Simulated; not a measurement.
# Ti2In4Se8, r2SCAN: a self-consistent calculation at fixed positions

Program: an electronic-structure code (development build), plane waves with its own PAW datasets. The cell is a known structure type with other elements put in, at an estimated volume. It was generated, and needn't be a real material.

## Input

Lengths are in Å, energies in eV and positions fractional. Keys for the starting density, mixing and convergence are left out.

```yaml
crystal:
  lattice:
    - [0.0, 5.57737313, 5.57737313]
    - [5.57737313, 0.0, 5.57737313]
    - [5.57737313, 5.57737313, 0.0]
  atoms:
    - { symbol: Ti, position: [0.0, 0.0, 0.0] }
    - { symbol: Ti, position: [0.25, 0.25, 0.25] }
    - { symbol: In, position: [0.625, 0.625, 0.625] }
    - { symbol: In, position: [0.125, 0.625, 0.625] }
    - { symbol: In, position: [0.625, 0.625, 0.125] }
    - { symbol: In, position: [0.625, 0.125, 0.625] }
    - { symbol: Se, position: [0.384, 0.384, 0.384] }
    - { symbol: Se, position: [0.402, 0.866, 0.866] }
    - { symbol: Se, position: [0.384, 0.384, 0.848] }
    - { symbol: Se, position: [0.866, 0.402, 0.866] }
    - { symbol: Se, position: [0.848, 0.384, 0.384] }
    - { symbol: Se, position: [0.866, 0.866, 0.866] }
    - { symbol: Se, position: [0.384, 0.848, 0.384] }
    - { symbol: Se, position: [0.866, 0.866, 0.402] }
kpoints:
  mp_grid: { grid: [3, 3, 3], shift: [0.0, 0.0, 0.0] }
magnetization:
  spin_polarized: false
scf:
  occupations: { method: fermi_dirac }
  lower_state_search: "off"
hamiltonian:
  pseudopotentials: { kind: paw }
  xc: r2scan
basis:
  ecutwfc: 500
```

## Result

- Free energy: -71290.4327 eV per cell, -5092.1738 eV per atom (its zero depends on the PAW datasets)
- Energy extrapolated to zero smearing: -71290.2868 eV per cell
- Valence electrons: 204
- k-points at the start of the run: 4
- Spin: not polarised

Electrons near each atom are the smooth valence density's integral over a sphere (radii in Å: Ti 1.40, In 1.40, Se 1.40). The spheres may overlap, only waves up to 11 Å⁻¹ are summed, and the values aren't ionic charges.

| Atom | Electrons |
|---|---|
| Ti 1 | 10.65 |
| Ti 2 | 10.65 |
| In 3 | 11.49 |
| In 4 | 11.49 |
| In 5 | 11.49 |
| In 6 | 11.49 |
| Se 7 | 15.17 |
| Se 8 | 15.17 |
| Se 9 | 15.17 |
| Se 10 | 15.17 |
| Se 11 | 15.17 |
| Se 12 | 15.17 |
| Se 13 | 15.17 |
| Se 14 | 15.17 |

Long-wave Fourier components of the smooth valence density, as its integral over the cell times exp(-iG·r), in electrons:

| h k l | d, Å | Re | Im |
|---|---|---|---|
| 0 0 1 | 6.440 | -12.4 | 12.4 |
| 0 1 0 | 6.440 | -12.4 | 12.4 |
| 1 0 0 | 6.440 | -12.4 | 12.4 |
| 1 1 1 | 6.440 | -12.4 | -12.4 |
| 0 1 -1 | 3.944 | 18.4 | 0.00 |
| 1 0 -1 | 3.944 | 18.4 | 0.00 |
| 1 1 2 | 3.944 | 18.4 | 0.00 |
| 1 2 1 | 3.944 | 18.4 | 0.00 |
| 1 -1 0 | 3.944 | 18.4 | 0.00 |
| 2 1 1 | 3.944 | 18.4 | 0.00 |
| 0 1 2 | 3.363 | 17.6 | 17.6 |
| 0 2 1 | 3.363 | 17.6 | 17.6 |
| 1 0 2 | 3.363 | 17.6 | 17.6 |
| 1 1 -1 | 3.363 | 17.6 | -17.6 |

This state isn't known to be the ground state.
